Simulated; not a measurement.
# P2FC3Rb2, r2SCAN: a self-consistent calculation at fixed positions

Program: an electronic-structure code (development build), plane waves with its own PAW datasets. The cell is a crystal's, with a point defect. It was generated, and needn't be a real material.

## Input

Lengths are in Å, energies in eV and positions fractional. Keys for the starting density, mixing and convergence are left out.

```yaml
crystal:
  lattice:
    - [5.072223, -0.042612, 0.017975]
    - [-0.042612, 4.958898, -0.005287]
    - [0.030229, -0.008892, 8.35541]
  atoms:
    - { symbol: P, position: [0.497595, 0.495236, 0.000474] }
    - { symbol: P, position: [0.500401, 0.501307, 0.498689] }
    - { symbol: F, position: [0.120627, 0.498771, 0.500531] }
    - { symbol: C, position: [0.498561, 0.121521, 0.00065] }
    - { symbol: C, position: [0.874001, 0.503673, 0.498667] }
    - { symbol: C, position: [0.5, 0.873323, 0.002515] }
    - { symbol: Rb, position: [0.002706, 0.998845, 0.249016] }
    - { symbol: Rb, position: [5.0e-06, 0.999056, 0.74839] }
kpoints:
  mp_grid: { grid: [4, 4, 2], shift: [0.0, 0.5, 0.5] }
magnetization:
  spin_polarized: true
scf:
  occupations: { method: fermi_dirac }
hamiltonian:
  pseudopotentials: { kind: paw }
  xc: r2scan
total_charge: 1
basis:
  ecutwfc: 500
```

## Result

- Free energy: -9633.3012 eV per cell, -1204.1626 eV per atom (its zero depends on the PAW datasets)
- Energy extrapolated to zero smearing: -9633.2557 eV per cell
- Valence electrons: 46
- k-points at the start of the run: 16
- Spin: collinear
- Total spin moment of the cell: about 0.9 μB

Electrons near each atom are the smooth valence density's integral over a sphere (radii in Å: P 1.39, F 0.96, C 1.06, Rb 1.40). The spheres may overlap, only waves up to 11 Å⁻¹ are summed, and the values aren't ionic charges. The spin moments are the program's own, from other spheres that don't overlap.

| Atom | Electrons | Spin moment, μB |
|---|---|---|
| P 1 | 4.65 | 0.12 |
| P 2 | 4.39 | -0.11 |
| F 3 | 6.99 | 0.03 |
| C 4 | 4.31 | 0.02 |
| C 5 | 4.49 | 0.19 |
| C 6 | 4.29 | 0.02 |
| Rb 7 | 7.42 | 0.00 |
| Rb 8 | 7.42 | 0.00 |

Long-wave Fourier components of the smooth valence density, as its integral over the cell times exp(-iG·r), in electrons:

| h k l | d, Å | Re | Im |
|---|---|---|---|
| 0 0 1 | 8.355 | -2.82 | -0.13 |
| 1 0 0 | 5.072 | 6.03 | -1.94 |
| 0 1 0 | 4.958 | 1.28 | 0.12 |
| 1 0 1 | 4.349 | -12.6 | 1.78 |
| 1 0 -1 | 4.322 | -12.4 | 1.60 |
| 0 1 -1 | 4.268 | 13.2 | -0.06 |
| 0 1 1 | 4.260 | 13.2 | -0.08 |
| 0 0 2 | 4.178 | 9.08 | -0.26 |
| 1 -1 0 | 3.576 | 5.11 | 1.77 |
| 1 1 0 | 3.516 | 4.72 | 1.90 |
| 1 -1 1 | 3.295 | 1.81 | -1.91 |
| 1 -1 -1 | 3.280 | 2.00 | -1.94 |
| 1 1 1 | 3.245 | 1.90 | -1.89 |
| 1 1 -1 | 3.236 | 2.14 | -1.93 |

A later search on this cell and these settings reached a state 2.5 meV per atom lower, so the state above isn't the ground state.
